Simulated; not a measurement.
# MgLiSnAg, a composed functional: a self-consistent calculation at fixed positions

Program: an electronic-structure code (development build), plane waves with its own PAW datasets. The cell is a known structure type with other elements put in, then strained and with its atoms displaced. It was generated, and needn't be a real material.

## Input

Lengths are in Å, energies in eV and positions fractional. Keys for the starting density, mixing and convergence are left out.

```yaml
crystal:
  lattice:
    - [-0.003619, 3.346532, 3.165169]
    - [3.162971, 0.091831, 3.06972]
    - [3.256036, 3.344147, -0.001233]
  atoms:
    - { symbol: Mg, position: [0.475856, 0.455064, 0.536729] }
    - { symbol: Li, position: [0.697044, 0.766385, 0.775025] }
    - { symbol: Sn, position: [0.9588, 0.062496, 0.959466] }
    - { symbol: Ag, position: [0.195125, 0.251561, 0.278052] }
kpoints:
  mp_grid: { grid: [5, 5, 5], shift: [0.0, 0.5, 0.5] }
magnetization:
  spin_polarized: false
scf:
  occupations: { method: fermi_dirac }
  lower_state_search: "off"
hamiltonian:
  pseudopotentials: { kind: paw }
  xc:
    exchange: { pbe: { weight: 1.0, kappa: 0.652, mu: 0.1029 } }
    correlation: lda
basis:
  ecutwfc: 420
```

## Result

- Free energy: -15649.4979 eV per cell, -3912.3745 eV per atom (its zero depends on the PAW datasets)
- Energy extrapolated to zero smearing: -15649.4866 eV per cell
- Valence electrons: 46
- k-points at the start of the run: 63
- Spin: not polarised

Electrons near each atom are the smooth valence density's integral over a sphere (radii in Å: Mg 1.40, Li 1.40, Sn 1.40, Ag 1.40). The spheres may overlap, only waves up to 11 Å⁻¹ are summed, and the values aren't ionic charges.

| Atom | Electrons |
|---|---|
| Mg 1 | 9.07 |
| Li 2 | 2.96 |
| Sn 3 | 12.54 |
| Ag 4 | 18.33 |

Long-wave Fourier components of the smooth valence density, as its integral over the cell times exp(-iG·r), in electrons:

| h k l | d, Å | Re | Im |
|---|---|---|---|
| 1 0 0 | 3.744 | 5.94 | -10.3 |
| 0 0 1 | 3.737 | -0.35 | -7.94 |
| 1 1 1 | 3.732 | -0.11 | 11.8 |
| 0 1 0 | 3.595 | 1.45 | -17.9 |
| 1 0 1 | 3.297 | -0.12 | 1.18 |
| 0 1 1 | 3.209 | 1.00 | 2.14 |
| 1 1 0 | 3.116 | 0.82 | -2.81 |
| 1 1 2 | 2.333 | 23.8 | 1.80 |
| 2 1 1 | 2.299 | 21.6 | 9.83 |
| 1 0 -1 | 2.271 | 21.6 | 7.93 |
| 1 -1 0 | 2.268 | 21.5 | 6.89 |
| 0 1 -1 | 2.232 | 21.0 | 1.11 |
| 1 2 1 | 2.201 | 21.8 | 2.62 |
| 2 1 2 | 1.999 | 0.77 | -4.05 |

This state isn't known to be the ground state.
